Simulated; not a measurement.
# Br6Au2Rb2Cl, a composed functional: a self-consistent calculation at fixed positions

Program: an electronic-structure code (development build), plane waves with its own PAW datasets. The cell is a crystal's, with a point defect. It was generated, and needn't be a real material.

## Input

Lengths are in Å, energies in eV and positions fractional. Keys for the starting density, mixing and convergence are left out.

```yaml
crystal:
  lattice:
    - [-0.074832, 7.445659, -0.076558]
    - [3.282976, -3.813663, 5.643618]
    - [5.379204, 3.725637, -5.604529]
  atoms:
    - { symbol: Br, position: [0.277385, 0.218765, 0.606782] }
    - { symbol: Br, position: [0.655378, 0.745099, 0.356989] }
    - { symbol: Au, position: [0.989993, 0.014764, 0.012715] }
    - { symbol: Rb, position: [0.764922, 0.319708, 0.777355] }
    - { symbol: Rb, position: [0.237355, 0.708662, 0.256556] }
    - { symbol: Au, position: [0.476349, 0.497108, 0.492005] }
    - { symbol: Br, position: [0.302089, 0.229738, 0.140923] }
    - { symbol: Br, position: [0.193138, 0.75701, 0.851481] }
    - { symbol: Br, position: [0.74285, 0.745998, 0.82214] }
    - { symbol: Br, position: [0.794025, 0.25292, 0.153359] }
    - { symbol: Cl, position: [0.63309, 0.416819, 0.189442] }
kpoints:
  mp_grid: { grid: [3, 3, 3], shift: [0.0, 0.0, 0.5] }
magnetization:
  spin_polarized: false
scf:
  occupations: { method: gaussian, width: 0.1845 }
  lower_state_search: "off"
hamiltonian:
  pseudopotentials: { kind: paw }
  xc: { exchange: { slater: 0.68, rpw86: 0.32 }, correlation: lda }
basis:
  ecutwfc: 420
```

## Result

- Free energy: -50019.2613 eV per cell, -4547.2056 eV per atom (its zero depends on the PAW datasets)
- Energy extrapolated to zero smearing: -50019.2242 eV per cell
- Valence electrons: 105
- k-points at the start of the run: 14
- Spin: not polarised

Electrons near each atom are the smooth valence density's integral over a sphere (radii in Å: Br 1.40, Au 1.40, Rb 1.40, Cl 1.28). The spheres may overlap, only waves up to 11 Å⁻¹ are summed, and the values aren't ionic charges.

| Atom | Electrons |
|---|---|
| Br 1 | 6.32 |
| Br 2 | 6.62 |
| Au 3 | 17.94 |
| Rb 4 | 7.45 |
| Rb 5 | 7.42 |
| Au 6 | 18.42 |
| Br 7 | 6.30 |
| Br 8 | 6.06 |
| Br 9 | 6.12 |
| Br 10 | 6.54 |
| Cl 11 | 6.92 |

Long-wave Fourier components of the smooth valence density, as its integral over the cell times exp(-iG·r), in electrons:

| h k l | d, Å | Re | Im |
|---|---|---|---|
| 0 0 1 | 7.476 | 8.39 | -8.10 |
| 1 -1 1 | 6.255 | -4.95 | -6.44 |
| 0 1 0 | 6.233 | -8.31 | -4.05 |
| 1 0 0 | 6.138 | -5.22 | 2.28 |
| 1 -1 0 | 5.669 | 30.2 | -4.05 |
| 0 1 -1 | 5.590 | 30.4 | -6.81 |
| 1 0 1 | 5.537 | 31.0 | 13.2 |
| 0 1 1 | 4.254 | 26.7 | -0.29 |
| 1 -1 2 | 4.234 | 32.4 | 3.19 |
| 1 0 -1 | 4.216 | 33.6 | 0.79 |
| 1 -2 1 | 3.780 | 32.8 | 2.73 |
| 0 0 2 | 3.738 | 8.08 | -2.16 |
| 2 -1 1 | 3.722 | 32.7 | 9.23 |
| 1 -1 -1 | 3.715 | -7.92 | -1.45 |

This state isn't known to be the ground state.
